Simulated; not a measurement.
# Co3TbGa2, revPBE +U with spin-orbit coupling: a self-consistent calculation at fixed positions

Program: an electronic-structure code (development build), plane waves with its own PAW datasets. The cell matches entry 1524349 of the Crystallography Open Database, at 1.020 times its volume per atom.

## Input

Lengths are in Å, energies in eV and positions fractional. Keys for the starting density, mixing and convergence are left out.

```yaml
crystal:
  lattice:
    - [4.435312, 7.682183, 0.0]
    - [-4.435312, 7.682183, 0.0]
    - [0.0, 0.0, 4.089566]
  atoms:
    - { symbol: Co, position: [0.5, 0.5, 0.5] }
    - { symbol: Co, position: [0.5, 0.0, 0.5] }
    - { symbol: Co, position: [0.0, 0.5, 0.5] }
    - { symbol: Tb, position: [0.0, 0.0, 0.0] }
    - { symbol: Ga, position: [0.3333, 0.3334, 0.0] }
    - { symbol: Ga, position: [0.6666, 0.6667, 0.0] }
kpoints:
  mp_grid: { grid: [3, 3, 5], shift: [0.0, 0.0, 0.0] }
magnetization:
  noncollinear: true
  spin_orbit: true
scf:
  occupations: { method: fermi_dirac }
hamiltonian:
  pseudopotentials: { kind: paw_fr }
  xc: revpbe
  hubbard:
    projectors: all-electron-ortho-atomic
    sites: [{ species: Tb, l: f, u_eff: 1.29 }]
basis:
  ecutwfc: 420
```

## Result

- Free energy: -32908.3728 eV per cell, -5484.7288 eV per atom (its zero depends on the PAW datasets)
- Energy extrapolated to zero smearing: -32907.8182 eV per cell
- Valence electrons: 96
- k-points at the start of the run: 12
- Spin: spinor wavefunctions, with every site's spin moment under 0.01 μB

Electrons near each atom are the smooth valence density's integral over a sphere (radii in Å: Co 1.39, Tb 1.40, Ga 1.40). The spheres may overlap, only waves up to 11 Å⁻¹ are summed, and the values aren't ionic charges.

| Atom | Electrons |
|---|---|
| Co 1 | 15.81 |
| Co 2 | 15.81 |
| Co 3 | 15.81 |
| Tb 4 | 16.67 |
| Ga 5 | 11.47 |
| Ga 6 | 11.47 |

Eigenvalues of the Hubbard occupation matrices (spin and orbital together):

- Tb 4 4f: 0.00 0.00 0.00 0.00 0.45 0.45 1.00 1.00 1.00 1.00 1.00 1.00 1.00 1.00

Long-wave Fourier components of the smooth valence density, as its integral over the cell times exp(-iG·r), in electrons:

| h k l | d, Å | Re | Im |
|---|---|---|---|
| 0 1 0 | 7.682 | -11.2 | 0.00 |
| 1 0 0 | 7.682 | -11.2 | 0.00 |
| 1 1 0 | 7.682 | -11.2 | 0.00 |
| 1 -1 0 | 4.435 | 21.3 | 0.01 |
| 1 2 0 | 4.435 | 21.3 | -0.01 |
| 2 1 0 | 4.435 | 21.3 | 0.01 |
| 0 0 1 | 4.090 | -8.18 | 0.00 |
| 0 2 0 | 3.841 | 45.3 | 0.01 |
| 2 0 0 | 3.841 | 45.3 | -0.01 |
| 2 2 0 | 3.841 | 45.3 | 0.00 |
| 0 1 1 | 3.610 | 16.7 | 0.00 |
| 0 1 -1 | 3.610 | 16.7 | 0.00 |
| 1 0 1 | 3.610 | 16.7 | 0.00 |
| 1 0 -1 | 3.610 | 16.7 | 0.00 |

A later search on this cell and these settings reached a state 1119 meV per atom lower, so the state above isn't the ground state. An open f shell has many self-consistent states, and a run often ends in a higher one.
